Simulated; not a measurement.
# ScSe, PBE: a self-consistent calculation at fixed positions

Program: an electronic-structure code (development build), plane waves with its own PAW datasets. The cell is a known structure type with other elements put in, then strained and with its atoms displaced. It was generated, and needn't be a real material.

## Input

Lengths are in Å, energies in eV and positions fractional. Keys for the starting density, mixing and convergence are left out.

```yaml
crystal:
  lattice:
    - [-0.019039, 2.77127, 2.829243]
    - [2.795958, 0.000541, 2.809663]
    - [2.81743, 2.773161, -0.02093]
  atoms:
    - { symbol: Sc, position: [0.058552, 0.001372, 0.966955] }
    - { symbol: Se, position: [0.481738, 0.473653, 0.560989] }
kpoints:
  mp_grid: { grid: [6, 6, 6], shift: [0.5, 0.5, 0.0] }
magnetization:
  spin_polarized: false
scf:
  occupations: { method: fermi_dirac }
  lower_state_search: "off"
hamiltonian:
  pseudopotentials: { kind: paw }
  xc: pbe
basis:
  ecutwfc: 420
```

## Result

- Free energy: -7607.8021 eV per cell, -3803.9011 eV per atom (its zero depends on the PAW datasets)
- Energy extrapolated to zero smearing: -7607.7750 eV per cell
- Valence electrons: 27
- k-points at the start of the run: 108
- Spin: not polarised

Electrons near each atom are the smooth valence density's integral over a sphere (radii in Å: Sc 1.40, Se 1.40). The spheres may overlap, only waves up to 11 Å⁻¹ are summed, and the values aren't ionic charges.

| Atom | Electrons |
|---|---|
| Sc 1 | 9.57 |
| Se 2 | 15.17 |

Long-wave Fourier components of the smooth valence density, as the integral over the cell of the density times exp(-iG·r), in electrons:

| h k l | d, Å | Re | Im |
|---|---|---|---|
| 0 0 1 | 3.256 | -4.04 | 5.76 |
| 1 0 0 | 3.253 | -5.12 | -3.80 |
| 1 1 1 | 3.225 | -4.78 | 0.04 |
| 0 1 0 | 3.224 | -4.58 | -1.96 |
| 1 1 0 | 2.830 | 15.6 | 0.66 |
| 0 1 1 | 2.816 | 16.1 | -1.05 |
| 1 0 1 | 2.772 | 15.8 | -3.67 |
| 1 0 -1 | 2.010 | 10.3 | 1.49 |
| 1 2 1 | 1.982 | 11.6 | -0.23 |
| 0 1 -1 | 1.981 | 10.5 | 3.15 |
| 2 1 1 | 1.980 | 11.2 | -1.97 |
| 1 1 2 | 1.976 | 10.8 | -3.44 |
| 1 -1 0 | 1.975 | 11.4 | -1.81 |
| 1 1 -1 | 1.709 | -2.44 | -5.78 |

This state isn't known to be the ground state.
